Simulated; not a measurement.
# BaCaLu4O8, a composed functional: a self-consistent calculation at fixed positions

Program: an electronic-structure code (development build), plane waves with its own PAW datasets. The cell is a known structure type with other elements put in, then strained and with its atoms displaced. It was generated, and needn't be a real material.

## Input

Lengths are in Å, energies in eV and positions fractional. Keys for the starting density, mixing and convergence are left out.

```yaml
crystal:
  lattice:
    - [5.890135, -0.031547, -0.037713]
    - [-2.972388, 5.167734, -0.033209]
    - [-0.053727, -0.08565, 8.466402]
  atoms:
    - { symbol: Ba, position: [0.999211, 0.994506, 0.000505] }
    - { symbol: Ca, position: [0.998823, 0.998669, 0.497134] }
    - { symbol: Lu, position: [0.337506, 0.664296, 0.239872] }
    - { symbol: Lu, position: [0.328884, 0.662751, 0.763302] }
    - { symbol: Lu, position: [0.663865, 0.335032, 0.765441] }
    - { symbol: Lu, position: [0.669867, 0.334907, 0.23844] }
    - { symbol: O, position: [0.335762, 0.661605, 0.997696] }
    - { symbol: O, position: [0.67264, 0.328965, 0.99788] }
    - { symbol: O, position: [0.331239, 0.002794, 0.307241] }
    - { symbol: O, position: [0.996578, 0.326153, 0.304854] }
    - { symbol: O, position: [0.663951, 0.661336, 0.307394] }
    - { symbol: O, position: [0.995143, 0.666612, 0.687533] }
    - { symbol: O, position: [0.672148, 0.003376, 0.684998] }
    - { symbol: O, position: [0.322971, 0.325187, 0.691343] }
kpoints:
  mp_grid: { grid: [4, 4, 2], shift: [0.0, 0.5, 0.0] }
magnetization:
  spin_polarized: false
scf:
  occupations: { method: fermi_dirac }
  lower_state_search: "off"
hamiltonian:
  pseudopotentials: { kind: paw }
  xc:
    exchange: { pbe: { weight: 1.0, kappa: 0.968, mu: 0.1348 } }
    correlation: lyp
basis:
  ecutwfc: 420
```

## Result

- Free energy: -70589.3178 eV per cell, -5042.0941 eV per atom (its zero depends on the PAW datasets)
- Energy extrapolated to zero smearing: -70589.3178 eV per cell
- Valence electrons: 168
- k-points at the start of the run: 16
- Spin: not polarised

Electrons near each atom are the smooth valence density's integral over a sphere (radii in Å: Ba 1.40, Ca 1.40, Lu 1.40, O 0.95). The spheres may overlap, only waves up to 11 Å⁻¹ are summed, and the values aren't ionic charges.

| Atom | Electrons |
|---|---|
| Ba 1 | 7.25 |
| Ca 2 | 8.34 |
| Lu 3 | 23.49 |
| Lu 4 | 23.49 |
| Lu 5 | 23.54 |
| Lu 6 | 23.56 |
| O 7 | 5.72 |
| O 8 | 5.73 |
| O 9 | 5.68 |
| O 10 | 5.71 |
| O 11 | 5.74 |
| O 12 | 5.69 |
| O 13 | 5.66 |
| O 14 | 5.70 |

Long-wave Fourier components of the smooth valence density, as its integral over the cell times exp(-iG·r), in electrons:

| h k l | d, Å | Re | Im |
|---|---|---|---|
| 0 0 1 | 8.465 | 5.67 | -0.30 |
| 0 1 0 | 5.151 | -35.0 | -0.70 |
| 1 -1 0 | 5.137 | -32.8 | 0.24 |
| 1 0 0 | 5.089 | -33.5 | 0.39 |
| 0 1 -1 | 4.441 | -10.7 | -0.16 |
| 1 0 -1 | 4.403 | -11.2 | -0.25 |
| 1 -1 -1 | 4.394 | -11.0 | 0.06 |
| 1 -1 1 | 4.389 | -9.62 | -0.48 |
| 0 1 1 | 4.361 | -10.6 | -0.65 |
| 1 0 1 | 4.321 | -9.30 | 0.79 |
| 0 0 2 | 4.232 | -80.1 | 1.42 |
| 0 1 -2 | 3.303 | 41.7 | 1.74 |
| 1 0 -2 | 3.288 | 40.3 | 1.61 |
| 1 -1 -2 | 3.268 | 38.8 | 0.34 |

This state isn't known to be the ground state.
